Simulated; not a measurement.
# SrO2, PBE: a self-consistent calculation at fixed positions

Program: an electronic-structure code (development build), plane waves with its own PAW datasets. The cell is a known structure type with other elements put in, then strained and with its atoms displaced. It was generated, and needn't be a real material.

## Input

Lengths are in Å, energies in eV and positions fractional. Keys for the starting density, mixing and convergence are left out.

```yaml
crystal:
  lattice:
    - [0.033189, 3.615113, 0.029818]
    - [3.58876, 0.033189, -0.009658]
    - [1.819585, 1.797567, -3.224502]
  atoms:
    - { symbol: Sr, position: [0.074242, 0.006979, 0.9708] }
    - { symbol: O, position: [0.42793, 0.336595, 0.195501] }
    - { symbol: O, position: [0.63717, 0.574644, 0.781792] }
kpoints:
  mp_grid: { grid: [6, 6, 6], shift: [0.5, 0.0, 0.5] }
magnetization:
  spin_polarized: false
scf:
  occupations: { method: fermi_dirac }
  lower_state_search: "off"
hamiltonian:
  pseudopotentials: { kind: paw }
  xc: pbe
basis:
  ecutwfc: 420
```

## Result

- Free energy: -4679.3619 eV per cell, -1559.7873 eV per atom (its zero depends on the PAW datasets)
- Energy extrapolated to zero smearing: -4679.3619 eV per cell
- Valence electrons: 22
- k-points at the start of the run: 108
- Spin: not polarised

Electrons near each atom are the smooth valence density's integral over a sphere (radii in Å: Sr 1.40, O 0.95). The spheres may overlap, only waves up to 11 Å⁻¹ are summed, and the values aren't ionic charges.

| Atom | Electrons |
|---|---|
| Sr 1 | 8.12 |
| O 2 | 5.91 |
| O 3 | 5.91 |

Long-wave Fourier components of the smooth valence density, as its integral over the cell times exp(-iG·r), in electrons:

| h k l | d, Å | Re | Im |
|---|---|---|---|
| 0 0 1 | 3.234 | 7.18 | 1.08 |
| 1 0 0 | 3.178 | -2.62 | -0.79 |
| 0 1 1 | 3.145 | -2.37 | -1.98 |
| 1 0 1 | 3.133 | -2.46 | -0.42 |
| 0 1 0 | 3.130 | -1.44 | -2.05 |
| 1 1 1 | 2.570 | 11.3 | -0.08 |
| 1 -1 0 | 2.523 | 10.1 | -5.06 |
| 1 1 0 | 2.020 | 2.94 | -1.09 |
| 1 1 2 | 2.005 | 4.39 | 0.13 |
| 1 -1 -1 | 2.005 | 3.65 | -2.40 |
| 1 -1 1 | 1.975 | 3.04 | -0.91 |
| 1 0 -1 | 1.865 | 3.85 | -1.81 |
| 0 1 2 | 1.853 | 3.39 | 1.32 |
| 0 1 -1 | 1.844 | 4.61 | 0.19 |

This state isn't known to be the ground state.
